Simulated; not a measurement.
# AuYGe2Mn6C2, PBE: a self-consistent calculation at fixed positions

Program: an electronic-structure code (development build), plane waves with its own PAW datasets. The cell is a stack of two films. It was generated, and needn't be a real material.

## Input

Lengths are in Å, energies in eV and positions fractional. Keys for the starting density, mixing and convergence are left out.

```yaml
crystal:
  lattice:
    - [3.805747, 0.004795, 0.005327]
    - [-0.004795, -3.837353, -0.020971]
    - [0.017834, 0.070201, 12.628433]
  atoms:
    - { symbol: Au, position: [0.572082, 0.090924, 0.186608] }
    - { symbol: "Y", position: [0.023544, 0.641197, 0.051739] }
    - { symbol: Ge, position: [0.937604, 0.482641, 0.378929] }
    - { symbol: Ge, position: [0.054208, 0.527579, 0.718697] }
    - { symbol: Mn, position: [0.497054, 0.514231, 0.546693] }
    - { symbol: Mn, position: [0.461201, 0.474596, 0.879804] }
    - { symbol: Mn, position: [0.990557, 0.046759, 0.526934] }
    - { symbol: Mn, position: [0.990227, 0.012289, 0.877481] }
    - { symbol: Mn, position: [0.46113, 0.031071, 0.378454] }
    - { symbol: Mn, position: [0.420704, 0.942575, 0.704978] }
    - { symbol: C, position: [0.491953, 0.034013, 0.536308] }
    - { symbol: C, position: [0.422213, 0.978966, 0.879111] }
kpoints:
  mp_grid: { grid: [5, 5, 2], shift: [0.5, 0.5, 0.5] }
magnetization:
  spin_polarized: false
scf:
  occupations: { method: fermi_dirac }
  lower_state_search: "off"
hamiltonian:
  pseudopotentials: { kind: paw }
  xc: pbe
basis:
  ecutwfc: 420
```

## Result

- Free energy: -49479.1478 eV per cell, -4123.2623 eV per atom (its zero depends on the PAW datasets)
- Energy extrapolated to zero smearing: -49478.8534 eV per cell
- Valence electrons: 156
- k-points at the start of the run: 25
- Spin: not polarised

Electrons near each atom are the smooth valence density's integral over a sphere (radii in Å: Au 1.40, Y 1.40, Ge 1.40, Mn 1.40, C 1.06). The spheres may overlap, only waves up to 11 Å⁻¹ are summed, and the values aren't ionic charges.

| Atom | Electrons |
|---|---|
| Au 1 | 17.84 |
| Y 2 | 8.90 |
| Ge 3 | 12.90 |
| Ge 4 | 13.17 |
| Mn 5 | 15.08 |
| Mn 6 | 15.09 |
| Mn 7 | 15.14 |
| Mn 8 | 15.40 |
| Mn 9 | 14.70 |
| Mn 10 | 14.85 |
| C 11 | 4.21 |
| C 12 | 4.26 |

Long-wave Fourier components of the smooth valence density, as its integral over the cell times exp(-iG·r), in electrons:

| h k l | d, Å | Re | Im |
|---|---|---|---|
| 0 0 1 | 12.628 | -18.4 | 18.1 |
| 0 0 2 | 6.314 | 2.27 | 13.8 |
| 0 0 3 | 4.209 | -17.6 | 2.47 |
| 0 1 0 | 3.837 | 14.0 | -5.23 |
| 1 0 0 | 3.806 | -12.5 | -6.07 |
| 0 1 -1 | 3.683 | 9.93 | 12.5 |
| 0 1 1 | 3.660 | -12.7 | -4.48 |
| 1 0 1 | 3.647 | 21.1 | 6.85 |
| 1 0 -1 | 3.641 | -13.5 | -7.06 |
| 0 1 -2 | 3.295 | -12.3 | 2.75 |
| 1 0 2 | 3.263 | 11.6 | 9.88 |
| 0 1 2 | 3.263 | -1.51 | -1.92 |
| 1 0 -2 | 3.255 | 8.83 | -3.33 |
| 0 0 4 | 3.157 | -17.5 | 9.46 |

This state isn't known to be the ground state.
